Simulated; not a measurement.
# Y4Na4O8, r2SCAN: a self-consistent calculation at fixed positions

Program: an electronic-structure code (development build), plane waves with its own PAW datasets. The cell is strained, with displaced atoms. It was generated, and needn't be a real material.

## Input

Lengths are in Å, energies in eV and positions fractional. Keys for the starting density, mixing and convergence are left out.

```yaml
crystal:
  lattice:
    - [0.013503, 6.612711, 3.559114]
    - [5.09058, 0.093759, 3.499781]
    - [5.183726, -0.002688, -3.423851]
  atoms:
    - { symbol: "Y", position: [0.63466, 0.688567, 0.071876] }
    - { symbol: "Y", position: [0.377306, 0.317949, 0.929933] }
    - { symbol: Na, position: [0.115436, 0.450369, 0.302967] }
    - { symbol: Na, position: [0.874306, 0.562889, 0.675625] }
    - { symbol: "Y", position: [0.101161, 0.94597, 0.802735] }
    - { symbol: "Y", position: [0.901195, 0.049208, 0.203928] }
    - { symbol: O, position: [0.619387, 0.941008, 0.267962] }
    - { symbol: O, position: [0.62745, 0.438783, 0.85453] }
    - { symbol: O, position: [0.371693, 0.061469, 0.730822] }
    - { symbol: O, position: [0.367761, 0.57846, 0.146625] }
    - { symbol: Na, position: [0.619062, 0.19331, 0.546106] }
    - { symbol: Na, position: [0.371984, 0.822373, 0.43533] }
    - { symbol: O, position: [0.127983, 0.163116, 0.055111] }
    - { symbol: O, position: [0.126698, 0.710478, 0.592903] }
    - { symbol: O, position: [0.873119, 0.832183, 0.951474] }
    - { symbol: O, position: [0.874896, 0.293364, 0.427427] }
kpoints:
  mp_grid: { grid: [3, 4, 4], shift: [0.5, 0.0, 0.0] }
magnetization:
  spin_polarized: false
scf:
  occupations: { method: fermi_dirac }
  lower_state_search: "off"
hamiltonian:
  pseudopotentials: { kind: paw }
  xc: r2scan
basis:
  ecutwfc: 500
```

## Result

- Free energy: -25969.0671 eV per cell, -1623.0667 eV per atom (its zero depends on the PAW datasets)
- Energy extrapolated to zero smearing: -25969.0671 eV per cell
- Valence electrons: 128
- k-points at the start of the run: 26
- Spin: not polarised

Electrons near each atom are the smooth valence density's integral over a sphere (radii in Å: Y 1.40, Na 1.40, O 0.95). The spheres may overlap, only waves up to 11 Å⁻¹ are summed, and the values aren't ionic charges.

| Atom | Electrons |
|---|---|
| Y 1 | 8.91 |
| Y 2 | 8.91 |
| Na 3 | 8.38 |
| Na 4 | 8.36 |
| Y 5 | 8.98 |
| Y 6 | 8.91 |
| O 7 | 5.69 |
| O 8 | 5.67 |
| O 9 | 5.67 |
| O 10 | 5.67 |
| Na 11 | 8.36 |
| Na 12 | 8.39 |
| O 13 | 5.67 |
| O 14 | 5.72 |
| O 15 | 5.69 |
| O 16 | 5.71 |

Long-wave Fourier components of the smooth valence density, as the integral over the cell of the density times exp(-iG·r), in electrons:

| h k l | d, Å | Re | Im |
|---|---|---|---|
| 1 0 0 | 6.562 | 2.30 | -0.05 |
| 1 1 0 | 5.313 | 3.25 | -0.30 |
| 1 0 -1 | 5.299 | -6.40 | -0.84 |
| 0 0 1 | 5.246 | 5.27 | -1.07 |
| 0 1 0 | 5.182 | 3.52 | 1.25 |
| 0 1 1 | 5.136 | 0.17 | 0.36 |
| 1 1 1 | 4.081 | -2.24 | 1.35 |
| 1 -1 -1 | 4.009 | 1.73 | -0.27 |
| 2 1 0 | 3.534 | 1.31 | -1.35 |
| 2 0 -1 | 3.506 | 2.12 | -0.43 |
| 1 1 -1 | 3.461 | 0.63 | -0.12 |
| 1 0 1 | 3.461 | -1.20 | -0.65 |
| 1 -1 0 | 3.420 | -0.89 | -1.98 |
| 2 0 0 | 3.281 | 3.21 | 0.04 |

This state isn't known to be the ground state.
